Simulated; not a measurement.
# N8Si6, PBE: a self-consistent calculation at fixed positions

Program: an electronic-structure code (development build), plane waves with its own PAW datasets. The cell is strained, with displaced atoms. It was generated, and needn't be a real material.

## Input

Lengths are in Å, energies in eV and positions fractional. Keys for the starting density, mixing and convergence are left out.

```yaml
crystal:
  lattice:
    - [3.765351, 6.486074, 0.005781]
    - [-3.740291, 6.471606, 0.007325]
    - [-0.00059, 0.002889, 2.875764]
  atoms:
    - { symbol: "N", position: [0.331439, 0.70914, 0.259583] }
    - { symbol: "N", position: [0.313505, 0.029111, 0.773672] }
    - { symbol: "N", position: [0.963495, 0.342285, 0.222458] }
    - { symbol: "N", position: [0.672337, 0.291825, 0.746606] }
    - { symbol: "N", position: [0.71487, 0.958827, 0.259823] }
    - { symbol: "N", position: [0.024404, 0.663878, 0.77426] }
    - { symbol: "N", position: [0.325841, 0.3298, 0.251343] }
    - { symbol: "N", position: [0.660392, 0.658479, 0.779487] }
    - { symbol: Si, position: [0.180179, 0.589042, 0.232085] }
    - { symbol: Si, position: [0.408255, 0.757409, 0.75438] }
    - { symbol: Si, position: [0.237663, 0.174623, 0.266677] }
    - { symbol: Si, position: [0.820437, 0.416936, 0.75504] }
    - { symbol: Si, position: [0.598944, 0.226625, 0.216735] }
    - { symbol: Si, position: [0.775506, 0.820453, 0.732661] }
kpoints:
  mp_grid: { grid: [3, 3, 6], shift: [0.5, 0.5, 0.0] }
magnetization:
  spin_polarized: false
scf:
  occupations: { method: fermi_dirac, width: 0.0695 }
  lower_state_search: "off"
hamiltonian:
  pseudopotentials: { kind: paw }
  xc: pbe
basis:
  ecutwfc: 420
```

## Result

- Free energy: -6899.5348 eV per cell, -492.8239 eV per atom (its zero depends on the PAW datasets)
- Energy extrapolated to zero smearing: -6899.5348 eV per cell
- Valence electrons: 64
- k-points at the start of the run: 28
- Spin: not polarised

Electrons near each atom are the smooth valence density's integral over a sphere (radii in Å: N 1.02, Si 1.40). The spheres may overlap, only waves up to 11 Å⁻¹ are summed, and the values aren't ionic charges.

| Atom | Electrons |
|---|---|
| N 1 | 5.46 |
| N 2 | 5.35 |
| N 3 | 5.36 |
| N 4 | 5.40 |
| N 5 | 5.42 |
| N 6 | 5.41 |
| N 7 | 5.48 |
| N 8 | 5.51 |
| Si 9 | 5.69 |
| Si 10 | 6.28 |
| Si 11 | 6.06 |
| Si 12 | 6.23 |
| Si 13 | 5.76 |
| Si 14 | 6.04 |

Long-wave Fourier components of the smooth valence density, as its integral over the cell times exp(-iG·r), in electrons:

| h k l | d, Å | Re | Im |
|---|---|---|---|
| 1 0 0 | 6.506 | -4.39 | 0.56 |
| 0 1 0 | 6.484 | -4.88 | 0.40 |
| 1 1 0 | 6.479 | -5.14 | -0.20 |
| 1 -1 0 | 3.753 | -5.55 | -0.21 |
| 2 1 0 | 3.750 | -5.93 | 1.95 |
| 1 2 0 | 3.737 | -4.05 | 1.39 |
| 2 0 0 | 3.253 | -9.83 | 1.56 |
| 0 2 0 | 3.242 | -9.14 | 0.12 |
| 2 2 0 | 3.239 | -9.03 | -0.69 |
| 0 0 1 | 2.876 | 1.95 | -0.04 |
| 1 0 1 | 2.631 | -4.92 | -0.51 |
| 1 1 1 | 2.630 | 4.40 | -0.90 |
| 0 1 1 | 2.630 | -5.59 | -0.08 |
| 1 0 -1 | 2.630 | 6.24 | 0.66 |

This state isn't known to be the ground state.
